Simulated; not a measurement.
# B2Se, PBE0: a self-consistent calculation at fixed positions

Program: an electronic-structure code (development build), plane waves with its own PAW datasets. The cell is a known structure type with other elements put in, then strained and with its atoms displaced. It was generated, and needn't be a real material.

## Input

Lengths are in Å, energies in eV and positions fractional. Keys for the starting density, mixing and convergence are left out.

```yaml
crystal:
  lattice:
    - [3.470121, -0.020744, 0.084065]
    - [-1.753025, 2.972581, -0.028431]
    - [0.090466, 0.016901, 3.643865]
  atoms:
    - { symbol: B, position: [0.254761, 0.730865, 0.495889] }
    - { symbol: B, position: [0.602545, 0.379683, 0.479984] }
    - { symbol: Se, position: [0.010825, 0.052929, 0.993928] }
kpoints:
  mp_grid: { grid: [4, 4, 3], shift: [0, 0, 0] }
magnetization:
  spin_polarized: false
scf:
  occupations: { method: fermi_dirac, width: 0.0941 }
hamiltonian:
  pseudopotentials: { kind: paw }
  xc: pbe0
basis:
  ecutwfc: 420
```

## Result

The hybrid ran on the mesh above. Its free energy and density were then corrected to a 6×6×5 mesh, by adding the change that a PBE run showed between the two meshes.

- Free energy: -5778.5637 eV per cell, -1926.1879 eV per atom (its zero depends on the PAW datasets)
- Valence electrons: 22
- k-points at the start of the run: 26
- Spin: not polarised

Electrons near each atom are the smooth valence density's integral over a sphere (radii in Å: B 1.15, Se 1.40). The spheres may overlap, only waves up to 11 Å⁻¹ are summed, and the values aren't ionic charges.

| Atom | Electrons |
|---|---|
| B 1 | 2.57 |
| B 2 | 2.55 |
| Se 3 | 14.84 |

Long-wave Fourier components of the smooth valence density, as its integral over the cell times exp(-iG·r), in electrons:

| h k l | d, Å | Re | Im |
|---|---|---|---|
| 0 0 1 | 3.640 | 8.67 | 0.22 |
| 1 -1 0 | 3.008 | 9.33 | 1.75 |
| 1 0 0 | 2.976 | 9.67 | -1.21 |
| 0 1 0 | 2.962 | 9.05 | -3.10 |
| 1 -1 1 | 2.363 | 9.22 | 3.35 |
| 1 0 1 | 2.359 | 9.69 | 0.09 |
| 0 1 1 | 2.308 | 9.05 | -2.74 |
| 0 1 -1 | 2.287 | 8.83 | -3.47 |
| 1 -1 -1 | 2.277 | 9.24 | 2.54 |
| 1 0 -1 | 2.253 | 9.16 | -0.74 |
| 0 0 2 | 1.820 | 7.84 | 0.66 |
| 2 -1 0 | 1.733 | 6.58 | 1.46 |
| 1 -2 0 | 1.725 | 5.52 | 3.88 |
| 1 1 0 | 1.707 | 6.09 | -2.54 |

This state isn't known to be the ground state.
